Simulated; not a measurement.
# Ge2Fe2Dy, PBE +U: a self-consistent calculation at fixed positions

Program: an electronic-structure code (development build), plane waves with its own PAW datasets. The cell is a slab in vacuum. It was generated, and needn't be a real material.

## Input

Lengths are in Å, energies in eV and positions fractional. Keys for the starting density, mixing and convergence are left out.

```yaml
crystal:
  lattice:
    - [4.067281, 0.0, 0.0]
    - [2.020249, 5.635578, 0.0]
    - [0.0, 0.0, 20.00775431]
  atoms:
    - { symbol: Ge, position: [0.330879, 0.371398, 0.49889515], spin: 0.0 }
    - { symbol: Ge, position: [0.527794, 0.952398, 0.55046072], spin: 0.0 }
    - { symbol: Fe, position: [0.70758, 0.59028, 0.47722807], spin: 4.0 }
    - { symbol: Fe, position: [0.177641, 0.717233, 0.57516472], spin: -4.0 }
    - { symbol: Dy, position: [0.015292, 0.022837, 0.42483529], spin: 5.0 }
kpoints:
  mp_grid: { grid: [5, 3, 1], shift: [0.5, 0.0, 0.0] }
magnetization:
  spin_polarized: true
scf:
  occupations: { method: fermi_dirac }
hamiltonian:
  pseudopotentials: { kind: paw }
  xc: pbe
  hubbard:
    projectors: all-electron-ortho-atomic
    sites:
      - { species: Dy, l: f, u: 4.94, j: 0.47 }
      - { species: Fe, l: d, u: 2.08, j: 0.5 }
efield:
  axis: 3
  dipole_correction: true
basis:
  ecutwfc: 420
```

## Result

- Free energy: -28151.6889 eV per cell, -5630.3378 eV per atom (its zero depends on the PAW datasets)
- Energy extrapolated to zero smearing: -28151.6245 eV per cell
- Valence electrons: 80
- k-points at the start of the run: 8
- Spin: collinear
- Total spin moment of the cell: about 3.8 μB

Electrons near each atom are the smooth valence density's integral over a sphere (radii in Å: Ge 1.40, Fe 1.40, Dy 1.40). The spheres may overlap, only waves up to 11 Å⁻¹ are summed, and the values aren't ionic charges. The spin moments are the program's own, from other spheres that don't overlap.

| Atom | Electrons | Spin moment, μB |
|---|---|---|
| Ge 1 | 13.10 | -0.04 |
| Ge 2 | 13.02 | 0.04 |
| Fe 3 | 15.42 | 2.55 |
| Fe 4 | 15.28 | -2.75 |
| Dy 5 | 17.88 | 4.09 |

Long-wave Fourier components of the smooth valence density, as its integral over the cell times exp(-iG·r), in electrons:

| h k l | d, Å | Re | Im |
|---|---|---|---|
| 0 0 1 | 20.008 | -74.4 | 0.25 |
| 0 0 2 | 10.004 | 59.4 | -0.60 |
| 0 0 3 | 6.669 | -38.9 | 0.95 |
| 0 1 0 | 5.636 | 4.97 | 13.9 |
| 0 1 1 | 5.425 | -10.4 | -15.6 |
| 0 1 -1 | 5.425 | 4.46 | -9.02 |
| 0 0 4 | 5.002 | 18.0 | -1.05 |
| 0 1 2 | 4.910 | 10.4 | 12.9 |
| 0 1 -2 | 4.910 | -15.3 | 2.95 |
| 0 1 3 | 4.305 | -5.25 | -5.98 |
| 0 1 -3 | 4.305 | 24.8 | 2.12 |
| 0 0 5 | 4.002 | -0.91 | 0.69 |
| 1 0 0 | 3.829 | 0.69 | -8.11 |
| 1 1 0 | 3.823 | 6.44 | 1.11 |

A later search on this cell and these settings reached a lower state, so the state above isn't the ground state. An open f shell has many self-consistent states, and a run often ends in a higher one.
